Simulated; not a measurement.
# K2Si4, a composed functional: a self-consistent calculation at fixed positions

Program: an electronic-structure code (development build), plane waves with its own PAW datasets. The cell is a known structure type with other elements put in, at an estimated volume. It was generated, and needn't be a real material.

## Input

Lengths are in Å, energies in eV and positions fractional. Keys for the starting density, mixing and convergence are left out.

```yaml
crystal:
  lattice:
    - [0.0, 4.346861, 0.0]
    - [4.346861, 0.0, 0.0]
    - [2.173431, 2.173431, -6.892966]
  atoms:
    - { symbol: K, position: [0.0, 0.0, 0.0] }
    - { symbol: K, position: [0.75, 0.25, 0.5] }
    - { symbol: Si, position: [0.414, 0.414, 0.172] }
    - { symbol: Si, position: [0.164, 0.664, 0.672] }
    - { symbol: Si, position: [0.336, 0.836, 0.328] }
    - { symbol: Si, position: [0.586, 0.586, 0.828] }
kpoints:
  mp_grid: { grid: [4, 4, 3], shift: [0.5, 0.5, 0.5] }
magnetization:
  spin_polarized: false
scf:
  occupations: { method: fermi_dirac }
  lower_state_search: "off"
hamiltonian:
  pseudopotentials: { kind: paw }
  xc: { exchange: { pbe: 0.12, rpbe: 0.88 }, correlation: pbe }
basis:
  ecutwfc: 420
```

## Result

- Free energy: -5635.0023 eV per cell, -939.1671 eV per atom (its zero depends on the PAW datasets)
- Energy extrapolated to zero smearing: -5634.9450 eV per cell
- Valence electrons: 34
- k-points at the start of the run: 16
- Spin: not polarised

Electrons near each atom are the smooth valence density's integral over a sphere (radii in Å: K 1.40, Si 1.40). The spheres may overlap, only waves up to 11 Å⁻¹ are summed, and the values aren't ionic charges.

| Atom | Electrons |
|---|---|
| K 1 | 7.98 |
| K 2 | 7.98 |
| Si 3 | 3.35 |
| Si 4 | 3.35 |
| Si 5 | 3.35 |
| Si 6 | 3.35 |

Long-wave Fourier components of the smooth valence density, as its integral over the cell times exp(-iG·r), in electrons:

| h k l | d, Å | Re | Im |
|---|---|---|---|
| 0 1 0 | 4.146 | 2.91 | -2.91 |
| 1 0 0 | 4.146 | 2.91 | 2.91 |
| 0 1 1 | 4.146 | 2.91 | 2.91 |
| 1 0 1 | 4.146 | 2.91 | -2.91 |
| 0 0 2 | 3.446 | 7.89 | 0.00 |
| 0 1 2 | 3.158 | 5.31 | -5.31 |
| 0 1 -1 | 3.158 | 5.31 | 5.31 |
| 1 0 2 | 3.158 | 5.31 | 5.31 |
| 1 0 -1 | 3.158 | 5.31 | -5.31 |
| 1 -1 1 | 2.807 | 11.2 | 0.00 |
| 1 -1 -1 | 2.807 | 11.2 | 0.00 |
| 1 1 0 | 2.807 | 11.2 | 0.00 |
| 1 1 2 | 2.807 | 11.2 | 0.00 |
| 0 1 3 | 2.328 | 4.41 | 4.41 |

This state isn't known to be the ground state.
